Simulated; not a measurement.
# Pr2Mn2N6Li6, PBE: a self-consistent calculation at fixed positions

Program: an electronic-structure code (development build), plane waves with its own PAW datasets. The cell is a known structure type with other elements put in, at an estimated volume. It was generated, and needn't be a real material.

## Input

Lengths are in Å, energies in eV and positions fractional. Keys for the starting density, mixing and convergence are left out.

```yaml
crystal:
  lattice:
    - [5.835659, 0.0, 0.0]
    - [-2.91783, 5.053836, 0.0]
    - [-2.91783, 1.684612, 6.336655]
  atoms:
    - { symbol: Pr, position: [0.33731, 0.66269, 0.01193] }
    - { symbol: Pr, position: [0.66269, 0.33731, 0.98807] }
    - { symbol: Mn, position: [0.06643, 0.93357, 0.19929] }
    - { symbol: Mn, position: [0.93357, 0.06643, 0.80071] }
    - { symbol: "N", position: [0.20767, 0.09463, 0.73081] }
    - { symbol: "N", position: [0.90537, 0.38223, 0.73081] }
    - { symbol: "N", position: [0.61777, 0.79233, 0.73081] }
    - { symbol: "N", position: [0.79233, 0.90537, 0.26919] }
    - { symbol: "N", position: [0.09463, 0.61777, 0.26919] }
    - { symbol: "N", position: [0.38223, 0.20767, 0.26919] }
    - { symbol: Li, position: [0.2349, 0.523, 0.6079] }
    - { symbol: Li, position: [0.477, 0.104, 0.6079] }
    - { symbol: Li, position: [0.896, 0.7651, 0.6079] }
    - { symbol: Li, position: [0.7651, 0.477, 0.3921] }
    - { symbol: Li, position: [0.523, 0.896, 0.3921] }
    - { symbol: Li, position: [0.104, 0.2349, 0.3921] }
kpoints:
  mp_grid: { grid: [4, 4, 3], shift: [0.0, 0.0, 0.0] }
magnetization:
  spin_polarized: false
scf:
  occupations: { method: gaussian, width: 0.018 }
  lower_state_search: "off"
hamiltonian:
  pseudopotentials: { kind: paw }
  xc: pbe
basis:
  ecutwfc: 420
```

## Result

- Free energy: -25207.9817 eV per cell, -1575.4989 eV per atom (its zero depends on the PAW datasets)
- Energy extrapolated to zero smearing: -25207.9775 eV per cell
- Valence electrons: 104
- k-points at the start of the run: 26
- Spin: not polarised

Electrons near each atom are the smooth valence density's integral over a sphere (radii in Å: Pr 1.40, Mn 1.40, N 1.02, Li 1.40). The spheres may overlap, only waves up to 11 Å⁻¹ are summed, and the values aren't ionic charges.

| Atom | Electrons |
|---|---|
| Pr 1 | 10.47 |
| Pr 2 | 10.47 |
| Mn 3 | 16.00 |
| Mn 4 | 16.00 |
| N 5 | 4.87 |
| N 6 | 4.87 |
| N 7 | 4.87 |
| N 8 | 4.87 |
| N 9 | 4.87 |
| N 10 | 4.87 |
| Li 11 | 3.38 |
| Li 12 | 3.38 |
| Li 13 | 3.38 |
| Li 14 | 3.38 |
| Li 15 | 3.38 |
| Li 16 | 3.38 |

Long-wave Fourier components of the smooth valence density, as its integral over the cell times exp(-iG·r), in electrons:

| h k l | d, Å | Re | Im |
|---|---|---|---|
| 0 0 1 | 6.337 | 13.9 | 0.00 |
| 0 1 0 | 4.884 | 16.6 | 0.00 |
| 1 0 0 | 4.884 | 16.6 | 0.00 |
| 1 -1 -1 | 4.884 | 16.6 | 0.00 |
| 0 1 1 | 4.462 | 9.71 | 0.00 |
| 1 0 -1 | 4.462 | 9.71 | 0.00 |
| 1 -1 0 | 4.462 | 9.71 | 0.00 |
| 0 1 -1 | 3.462 | -10.8 | 0.00 |
| 1 0 1 | 3.462 | -10.8 | 0.00 |
| 1 -1 -2 | 3.462 | -10.8 | 0.00 |
| 0 0 2 | 3.168 | -23.6 | 0.00 |
| 0 1 2 | 3.038 | -15.6 | 0.00 |
| 1 0 -2 | 3.038 | -15.6 | 0.00 |
| 1 -1 1 | 3.038 | -15.6 | 0.00 |

This state isn't known to be the ground state.
